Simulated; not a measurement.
# Ga3Nb, a composed functional: a self-consistent calculation at fixed positions

Program: an electronic-structure code (development build), plane waves with its own PAW datasets. The cell is disordered. It was generated, and needn't be a real material.

## Input

Lengths are in Å, energies in eV and positions fractional. Keys for the starting density, mixing and convergence are left out.

```yaml
crystal:
  lattice:
    - [4.221631, 0.149322, -0.319485]
    - [0.253068, 4.186212, 0.431282]
    - [-0.768159, -0.10301, 3.8344]
  atoms:
    - { symbol: Ga, position: [0.080874, 0.100731, 0.130538] }
    - { symbol: Ga, position: [0.133511, 0.444254, 0.607802] }
    - { symbol: Ga, position: [0.612518, 0.484892, 0.097971] }
    - { symbol: Nb, position: [0.684828, 0.948841, 0.539475] }
kpoints:
  mp_grid: { grid: [5, 4, 5], shift: [0.0, 0.0, 0.5] }
magnetization:
  spin_polarized: false
scf:
  occupations: { method: fermi_dirac, width: 0.0244 }
  lower_state_search: "off"
hamiltonian:
  pseudopotentials: { kind: paw }
  xc:
    exchange: { pbe: { weight: 1.0, kappa: 1.119, mu: 0.2008 } }
    correlation: { pbe: { weight: 1.0, beta: 0.0507 } }
basis:
  ecutwfc: 420
```

## Result

- Free energy: -15891.9800 eV per cell, -3972.9950 eV per atom (its zero depends on the PAW datasets)
- Energy extrapolated to zero smearing: -15891.9763 eV per cell
- Valence electrons: 52
- k-points at the start of the run: 51
- Spin: not polarised

Electrons near each atom are the smooth valence density's integral over a sphere (radii in Å: Ga 1.40, Nb 1.40). The spheres may overlap, only waves up to 11 Å⁻¹ are summed, and the values aren't ionic charges.

| Atom | Electrons |
|---|---|
| Ga 1 | 12.48 |
| Ga 2 | 12.38 |
| Ga 3 | 12.35 |
| Nb 4 | 11.42 |

Long-wave Fourier components of the smooth valence density, as its integral over the cell times exp(-iG·r), in electrons:

| h k l | d, Å | Re | Im |
|---|---|---|---|
| 0 1 0 | 4.183 | -3.28 | -7.98 |
| 1 0 0 | 4.054 | 4.66 | 2.08 |
| 0 0 1 | 3.751 | -0.83 | -4.89 |
| 1 0 -1 | 3.237 | -5.31 | -0.62 |
| 1 1 0 | 3.083 | -1.39 | -4.14 |
| 0 1 1 | 2.926 | -4.78 | -7.84 |
| 1 -1 0 | 2.766 | 10.9 | 8.95 |
| 0 1 -1 | 2.676 | 1.37 | 0.22 |
| 1 1 -1 | 2.572 | 29.0 | -4.21 |
| 1 -1 -1 | 2.549 | 21.9 | -4.07 |
| 1 0 1 | 2.437 | 0.35 | 2.97 |
| 1 1 1 | 2.228 | 4.69 | -24.8 |
| 0 2 0 | 2.091 | 17.8 | 1.46 |
| 2 0 -1 | 2.035 | 9.84 | 2.91 |

This state isn't known to be the ground state.
